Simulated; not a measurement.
# Mg6Pt2, PBE: a self-consistent calculation at fixed positions

Program: an electronic-structure code (development build), plane waves with its own PAW datasets. The cell is a known structure type with other elements put in, at an estimated volume. It was generated, and needn't be a real material.

## Input

Lengths are in Å, energies in eV and positions fractional. Keys for the starting density, mixing and convergence are left out.

```yaml
crystal:
  lattice:
    - [4.573689, 0.0, 0.0]
    - [-2.286845, 3.960932, 0.0]
    - [0.0, 0.0, 8.273662]
  atoms:
    - { symbol: Mg, position: [0.3333, 0.6667, 0.583] }
    - { symbol: Mg, position: [0.6666, 0.3333, 0.083] }
    - { symbol: Mg, position: [0.3333, 0.6667, 0.917] }
    - { symbol: Mg, position: [0.6667, 0.3334, 0.417] }
    - { symbol: Mg, position: [0.0, 0.0, 0.25] }
    - { symbol: Mg, position: [0.0, 0.0, 0.75] }
    - { symbol: Pt, position: [0.3333, 0.6667, 0.25] }
    - { symbol: Pt, position: [0.6666, 0.3333, 0.75] }
kpoints:
  mp_grid: { grid: [5, 5, 2], shift: [0.0, 0.0, 0.5] }
magnetization:
  spin_polarized: false
scf:
  occupations: { method: fermi_dirac, width: 0.034 }
  lower_state_search: "off"
hamiltonian:
  pseudopotentials: { kind: paw }
  xc: pbe
basis:
  ecutwfc: 420
```

## Result

- Free energy: -36593.2372 eV per cell, -4574.1546 eV per atom (its zero depends on the PAW datasets)
- Energy extrapolated to zero smearing: -36593.2242 eV per cell
- Valence electrons: 96
- k-points at the start of the run: 25
- Spin: not polarised

Electrons near each atom are the smooth valence density's integral over a sphere (radii in Å: Mg 1.40, Pt 1.40). The spheres may overlap, only waves up to 11 Å⁻¹ are summed, and the values aren't ionic charges.

| Atom | Electrons |
|---|---|
| Mg 1 | 9.05 |
| Mg 2 | 9.05 |
| Mg 3 | 9.05 |
| Mg 4 | 9.05 |
| Mg 5 | 9.18 |
| Mg 6 | 9.18 |
| Pt 7 | 17.06 |
| Pt 8 | 17.06 |

Long-wave Fourier components of the smooth valence density, as the integral over the cell of the density times exp(-iG·r), in electrons:

| h k l | d, Å | Re | Im |
|---|---|---|---|
| 0 0 2 | 4.137 | -27.4 | 0.00 |
| 0 1 0 | 3.961 | -13.5 | 0.00 |
| 1 -1 0 | 3.961 | -13.5 | -0.01 |
| 1 0 0 | 3.961 | -13.5 | -0.01 |
| 0 1 1 | 3.573 | 8.57 | 0.00 |
| 0 1 -1 | 3.573 | -8.57 | 0.00 |
| 1 -1 1 | 3.573 | 8.57 | 0.00 |
| 1 -1 -1 | 3.573 | -8.57 | 0.00 |
| 1 0 1 | 3.573 | -8.57 | -0.01 |
| 1 0 -1 | 3.573 | 8.56 | 0.00 |
| 0 1 2 | 2.861 | -10.6 | 0.00 |
| 0 1 -2 | 2.861 | -10.6 | 0.00 |
| 1 -1 2 | 2.861 | -10.6 | 0.00 |
| 1 -1 -2 | 2.861 | -10.6 | 0.00 |

This state isn't known to be the ground state.
